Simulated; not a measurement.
# SeLi, PBE: a self-consistent calculation at fixed positions

Program: an electronic-structure code (development build), plane waves with its own PAW datasets. The cell is a known structure type with other elements put in, at an estimated volume. It was generated, and needn't be a real material.

## Input

Lengths are in Å, energies in eV and positions fractional. Keys for the starting density, mixing and convergence are left out.

```yaml
crystal:
  lattice:
    - [0.0, 2.752986, 2.752986]
    - [2.752986, 0.0, 2.752986]
    - [2.752986, 2.752986, 0.0]
  atoms:
    - { symbol: Se, position: [0.5, 0.5, 0.5] }
    - { symbol: Li, position: [0.0, 0.0, 0.0] }
kpoints:
  mp_grid: { grid: [6, 6, 6], shift: [0.0, 0.0, 0.0] }
magnetization:
  spin_polarized: false
scf:
  occupations: { method: fermi_dirac, width: 0.015 }
  lower_state_search: "off"
hamiltonian:
  pseudopotentials: { kind: paw }
  xc: pbe
basis:
  ecutwfc: 420
```

## Result

- Free energy: -5674.9070 eV per cell, -2837.4535 eV per atom (its zero depends on the PAW datasets)
- Energy extrapolated to zero smearing: -5674.9053 eV per cell
- Valence electrons: 19
- k-points at the start of the run: 16
- Spin: not polarised

Electrons near each atom are the smooth valence density's integral over a sphere (radii in Å: Se 1.40, Li 1.40). The spheres may overlap, only waves up to 11 Å⁻¹ are summed, and the values aren't ionic charges.

| Atom | Electrons |
|---|---|
| Se 1 | 14.78 |
| Li 2 | 2.60 |

Long-wave Fourier components of the smooth valence density, as its integral over the cell times exp(-iG·r), in electrons:

| h k l | d, Å | Re | Im |
|---|---|---|---|
| 1 1 1 | 3.179 | -9.37 | 0.00 |
| 0 0 1 | 3.179 | -9.37 | 0.00 |
| 0 1 0 | 3.179 | -9.37 | 0.00 |
| 1 0 0 | 3.179 | -9.37 | 0.00 |
| 0 1 1 | 2.753 | 11.9 | 0.00 |
| 1 0 1 | 2.753 | 11.9 | 0.00 |
| 1 1 0 | 2.753 | 11.9 | 0.00 |
| 1 2 1 | 1.947 | 9.02 | 0.00 |
| 2 1 1 | 1.947 | 9.02 | 0.00 |
| 0 1 -1 | 1.947 | 9.02 | 0.00 |
| 1 0 -1 | 1.947 | 9.02 | 0.00 |
| 1 1 2 | 1.947 | 9.02 | 0.00 |
| 1 -1 0 | 1.947 | 9.02 | 0.00 |
| 0 2 1 | 1.660 | -5.03 | 0.00 |

This state isn't known to be the ground state.
